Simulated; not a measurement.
# BaGaAg2Se4, a composed functional: a self-consistent calculation at fixed positions

Program: an electronic-structure code (development build), plane waves with its own PAW datasets. The cell is a known structure type with other elements put in, at an estimated volume. It was generated, and needn't be a real material.

## Input

Lengths are in Å, energies in eV and positions fractional. Keys for the starting density, mixing and convergence are left out.

```yaml
crystal:
  lattice:
    - [-3.510339, 3.699783, 4.113254]
    - [3.510339, -3.699783, 4.113254]
    - [3.510339, 3.699783, -4.113254]
  atoms:
    - { symbol: Ba, position: [0.0, 0.0, 0.0] }
    - { symbol: Ga, position: [0.5, 0.5, 0.0] }
    - { symbol: Ag, position: [0.69269, 0.19269, 0.5] }
    - { symbol: Ag, position: [0.30731, 0.80731, 0.5] }
    - { symbol: Se, position: [0.52386, 0.53313, 0.40103] }
    - { symbol: Se, position: [0.1321, 0.12283, 0.59897] }
    - { symbol: Se, position: [0.47614, 0.87717, 0.00927] }
    - { symbol: Se, position: [0.8679, 0.46687, 0.99073] }
kpoints:
  mp_grid: { grid: [3, 4, 4], shift: [0.0, 0.0, 0.0] }
magnetization:
  spin_polarized: false
scf:
  occupations: { method: tetrahedron }
  lower_state_search: "off"
hamiltonian:
  pseudopotentials: { kind: paw }
  xc: { exchange: b88, correlation: lda }
basis:
  ecutwfc: 420
```

## Result

- Free energy: -47269.7065 eV per cell, -5908.7133 eV per atom (its zero depends on the PAW datasets)
- Valence electrons: 125
- k-points at the start of the run: 26
- Spin: not polarised

Electrons near each atom are the smooth valence density's integral over a sphere (radii in Å: Ba 1.40, Ga 1.40, Ag 1.40, Se 1.40). The spheres may overlap, only waves up to 11 Å⁻¹ are summed, and the values aren't ionic charges.

| Atom | Electrons |
|---|---|
| Ba 1 | 7.33 |
| Ga 2 | 12.04 |
| Ag 3 | 18.03 |
| Ag 4 | 18.03 |
| Se 5 | 15.09 |
| Se 6 | 15.09 |
| Se 7 | 15.09 |
| Se 8 | 15.09 |

Long-wave Fourier components of the smooth valence density, as its integral over the cell times exp(-iG·r), in electrons:

| h k l | d, Å | Re | Im |
|---|---|---|---|
| 0 1 -1 | 5.502 | -25.0 | 0.00 |
| 1 0 0 | 5.502 | -25.0 | 0.00 |
| 0 1 0 | 5.340 | -0.26 | 0.00 |
| 1 0 -1 | 5.340 | -0.26 | 0.00 |
| 0 0 1 | 5.093 | -9.73 | 0.00 |
| 1 -1 0 | 5.093 | -9.73 | 0.00 |
| 1 1 -1 | 4.113 | -35.6 | 0.00 |
| 1 -1 1 | 3.700 | 5.06 | 0.00 |
| 1 -1 -1 | 3.510 | 1.44 | 0.00 |
| 1 1 0 | 3.200 | 30.6 | -34.3 |
| 1 1 -2 | 3.200 | 30.6 | -34.3 |
| 2 0 -1 | 3.200 | 30.6 | 34.3 |
| 0 2 -1 | 3.200 | 30.6 | 34.3 |
| 0 1 -2 | 3.041 | 7.90 | 23.6 |

This state isn't known to be the ground state.
